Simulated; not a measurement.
# SmPb2Si2, PBE +U: a self-consistent calculation at fixed positions

Program: an electronic-structure code (development build), plane waves with its own PAW datasets. The cell is a known structure type with other elements put in, then strained and with its atoms displaced. It was generated, and needn't be a real material.

## Input

Lengths are in Å, energies in eV and positions fractional. Keys for the starting density, mixing and convergence are left out.

```yaml
crystal:
  lattice:
    - [4.675651, 0.017951, 0.006924]
    - [-2.32228, 4.045831, -0.029543]
    - [0.011078, -0.048183, 7.605843]
  atoms:
    - { symbol: Sm, position: [0.036616, 0.989892, 0.010539], spin: 5.0 }
    - { symbol: Pb, position: [0.3176, 0.61609, 0.64369] }
    - { symbol: Pb, position: [0.658485, 0.354965, 0.392523] }
    - { symbol: Si, position: [0.372673, 0.674987, 0.259685] }
    - { symbol: Si, position: [0.61034, 0.268807, 0.739474] }
kpoints:
  mp_grid: { grid: [5, 5, 3], shift: [0.0, 0.0, 0.0] }
magnetization:
  spin_polarized: true
scf:
  occupations: { method: fermi_dirac }
hamiltonian:
  pseudopotentials: { kind: paw }
  xc: pbe
  hubbard:
    projectors: all-electron-ortho-atomic
    sites: [{ species: Sm, l: f, u: 7.77, j: 0.87 }]
basis:
  ecutwfc: 420
```

## Result

- Free energy: -33327.7037 eV per cell, -6665.5407 eV per atom (its zero depends on the PAW datasets)
- Energy extrapolated to zero smearing: -33327.6686 eV per cell
- Valence electrons: 52
- k-points at the start of the run: 38
- Spin: collinear
- Total spin moment of the cell: about 6.1 μB

Electrons near each atom are the smooth valence density's integral over a sphere (radii in Å: Sm 1.40, Pb 1.40, Si 1.40). The spheres may overlap, only waves up to 11 Å⁻¹ are summed, and the values aren't ionic charges. The spin moments are the program's own, from other spheres that don't overlap.

| Atom | Electrons | Spin moment, μB |
|---|---|---|
| Sm 1 | 13.76 | 5.92 |
| Pb 2 | 12.13 | 0.00 |
| Pb 3 | 12.14 | 0.00 |
| Si 4 | 3.12 | -0.01 |
| Si 5 | 3.23 | -0.01 |

Eigenvalues of the Hubbard occupation matrices (spin up; spin down):

- Sm 1 4f: 0.00 0.98 0.99 0.99 0.99 0.99 1.00; 0.00 0.00 0.00 0.00 0.00 0.00 0.00

Long-wave Fourier components of the smooth valence density, as its integral over the cell times exp(-iG·r), in electrons:

| h k l | d, Å | Re | Im |
|---|---|---|---|
| 0 0 1 | 7.605 | -3.71 | 1.05 |
| 1 0 0 | 4.064 | -1.41 | -3.40 |
| 0 1 0 | 4.054 | -3.20 | -0.72 |
| 1 -1 0 | 4.037 | 2.74 | -2.88 |
| 0 0 2 | 3.803 | 6.75 | -1.39 |
| 0 1 -1 | 3.597 | 24.3 | 4.37 |
| 1 0 -1 | 3.590 | 7.48 | -2.50 |
| 1 -1 1 | 3.579 | 4.73 | -2.93 |
| 1 0 1 | 3.579 | 24.5 | -3.77 |
| 0 1 1 | 3.559 | 12.6 | 0.55 |
| 1 -1 -1 | 3.553 | 22.6 | -0.43 |
| 0 1 -2 | 2.792 | -0.82 | -1.41 |
| 1 0 -2 | 2.782 | 20.9 | 2.87 |
| 1 -1 2 | 2.780 | 20.8 | -6.58 |

This state isn't known to be the ground state. An open f shell has many self-consistent states, and a run often ends in a higher one.
